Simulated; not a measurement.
# Ge2Zr2S2, PBE: a self-consistent calculation at fixed positions

Program: an electronic-structure code (development build), plane waves with its own PAW datasets. The cell is strained, with displaced atoms. It was generated, and needn't be a real material.

## Input

Lengths are in Å, energies in eV and positions fractional. Keys for the starting density, mixing and convergence are left out.

```yaml
crystal:
  lattice:
    - [3.568847, -0.004221, 0.006325]
    - [-0.004221, 3.58258, -0.001928]
    - [0.014017, -0.004274, 7.954882]
  atoms:
    - { symbol: Ge, position: [0.091944, 0.033989, 0.018102] }
    - { symbol: Ge, position: [0.462518, 0.472496, 0.004744] }
    - { symbol: Zr, position: [0.98912, 0.535501, 0.258155] }
    - { symbol: Zr, position: [0.554824, 0.971222, 0.722039] }
    - { symbol: S, position: [0.035014, 0.518846, 0.60528] }
    - { symbol: S, position: [0.500168, 0.992881, 0.38638] }
kpoints:
  mp_grid: { grid: [5, 5, 3], shift: [0.0, 0.0, 0.5] }
magnetization:
  spin_polarized: false
scf:
  occupations: { method: fermi_dirac, width: 0.0198 }
  lower_state_search: "off"
hamiltonian:
  pseudopotentials: { kind: paw }
  xc: pbe
basis:
  ecutwfc: 420
```

## Result

- Free energy: -18766.5802 eV per cell, -3127.7634 eV per atom (its zero depends on the PAW datasets)
- Energy extrapolated to zero smearing: -18766.5790 eV per cell
- Valence electrons: 64
- k-points at the start of the run: 38
- Spin: not polarised

Electrons near each atom are the smooth valence density's integral over a sphere (radii in Å: Ge 1.40, Zr 1.40, S 1.32). The spheres may overlap, only waves up to 11 Å⁻¹ are summed, and the values aren't ionic charges.

| Atom | Electrons |
|---|---|
| Ge 1 | 13.72 |
| Ge 2 | 13.71 |
| Zr 3 | 10.22 |
| Zr 4 | 10.03 |
| S 5 | 5.48 |
| S 6 | 5.46 |

Long-wave Fourier components of the smooth valence density, as its integral over the cell times exp(-iG·r), in electrons:

| h k l | d, Å | Re | Im |
|---|---|---|---|
| 0 0 1 | 7.955 | 15.6 | -2.26 |
| 0 0 2 | 3.977 | 8.41 | -4.97 |
| 0 1 0 | 3.583 | -0.05 | -0.64 |
| 1 0 0 | 3.569 | -1.06 | -6.13 |
| 0 1 -1 | 3.268 | -0.73 | -12.5 |
| 0 1 1 | 3.265 | -1.01 | 3.38 |
| 1 0 1 | 3.260 | -2.71 | -17.1 |
| 1 0 -1 | 3.252 | 1.29 | 1.55 |
| 0 1 -2 | 2.663 | -0.08 | -5.82 |
| 1 0 2 | 2.661 | -2.90 | -12.1 |
| 0 1 2 | 2.660 | -0.41 | -4.87 |
| 1 0 -2 | 2.652 | -0.64 | -5.84 |
| 0 0 3 | 2.652 | 22.5 | -3.06 |
| 1 -1 0 | 2.531 | 4.61 | -1.30 |

This state isn't known to be the ground state.
